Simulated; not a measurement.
# O6NiSr2Mo, a composed functional: a self-consistent calculation at fixed positions

Program: an electronic-structure code (development build), plane waves with its own PAW datasets. The cell is a slab in vacuum. It was generated, and needn't be a real material.

## Input

Lengths are in Å, energies in eV and positions fractional. Keys for the starting density, mixing and convergence are left out.

```yaml
crystal:
  lattice:
    - [5.632694, 0.0, 0.0]
    - [2.733784, -4.904779, 0.0]
    - [0.0, 0.0, 20.59854753]
  atoms:
    - { symbol: O, position: [0.957732, 0.464653, 0.58734955] }
    - { symbol: O, position: [0.134649, 0.625533, 0.46789463] }
    - { symbol: O, position: [0.626729, 0.124081, 0.46958973] }
    - { symbol: O, position: [0.464675, 0.961075, 0.58529206] }
    - { symbol: O, position: [0.123515, 0.130276, 0.46751803] }
    - { symbol: O, position: [0.466507, 0.457956, 0.5847994] }
    - { symbol: Ni, position: [0.297493, 0.288343, 0.52581607] }
    - { symbol: Sr, position: [0.628761, 0.623908, 0.46939866] }
    - { symbol: Sr, position: [0.963523, 0.958564, 0.58451675] }
    - { symbol: Mo, position: [0.96723, 0.960048, 0.41265046] }
kpoints:
  mp_grid: { grid: [4, 4, 1], shift: [0.0, 0.0, 0.0] }
magnetization:
  spin_polarized: false
scf:
  occupations: { method: fermi_dirac }
  lower_state_search: "off"
hamiltonian:
  pseudopotentials: { kind: paw }
  xc: { exchange: { b88: 0.55, rpbe: 0.45 }, correlation: pbe }
efield:
  axis: 3
  dipole_correction: true
basis:
  ecutwfc: 420
```

## Result

- Free energy: -21331.4352 eV per cell, -2133.1435 eV per atom (its zero depends on the PAW datasets)
- Energy extrapolated to zero smearing: -21331.2165 eV per cell
- Valence electrons: 88
- k-points at the start of the run: 10
- Spin: not polarised

Electrons near each atom are the smooth valence density's integral over a sphere (radii in Å: O 0.95, Ni 1.38, Sr 1.40, Mo 1.40). The spheres may overlap, only waves up to 11 Å⁻¹ are summed, and the values aren't ionic charges.

| Atom | Electrons |
|---|---|
| O 1 | 5.37 |
| O 2 | 5.58 |
| O 3 | 5.58 |
| O 4 | 5.39 |
| O 5 | 5.61 |
| O 6 | 5.38 |
| Ni 7 | 17.80 |
| Sr 8 | 7.97 |
| Sr 9 | 7.92 |
| Mo 10 | 12.68 |

Long-wave Fourier components of the smooth valence density, as its integral over the cell times exp(-iG·r), in electrons:

| h k l | d, Å | Re | Im |
|---|---|---|---|
| 0 0 1 | 20.599 | -80.3 | 4.54 |
| 0 0 2 | 10.299 | 60.1 | -7.40 |
| 0 0 3 | 6.866 | -34.1 | 7.30 |
| 0 0 4 | 5.150 | 10.2 | -3.97 |
| 1 0 0 | 4.920 | 6.05 | -11.3 |
| 0 1 0 | 4.905 | 6.79 | -11.3 |
| 1 1 0 | 4.849 | -2.64 | 12.1 |
| 1 0 1 | 4.785 | -1.03 | 6.00 |
| 1 0 -1 | 4.785 | -7.56 | 16.9 |
| 0 1 1 | 4.771 | -1.35 | 6.28 |
| 0 1 -1 | 4.771 | -8.88 | 16.9 |
| 1 1 1 | 4.720 | 4.65 | -17.9 |
| 1 1 -1 | 4.720 | 3.38 | -4.46 |
| 1 0 2 | 4.439 | -6.27 | -2.59 |

This state isn't known to be the ground state.
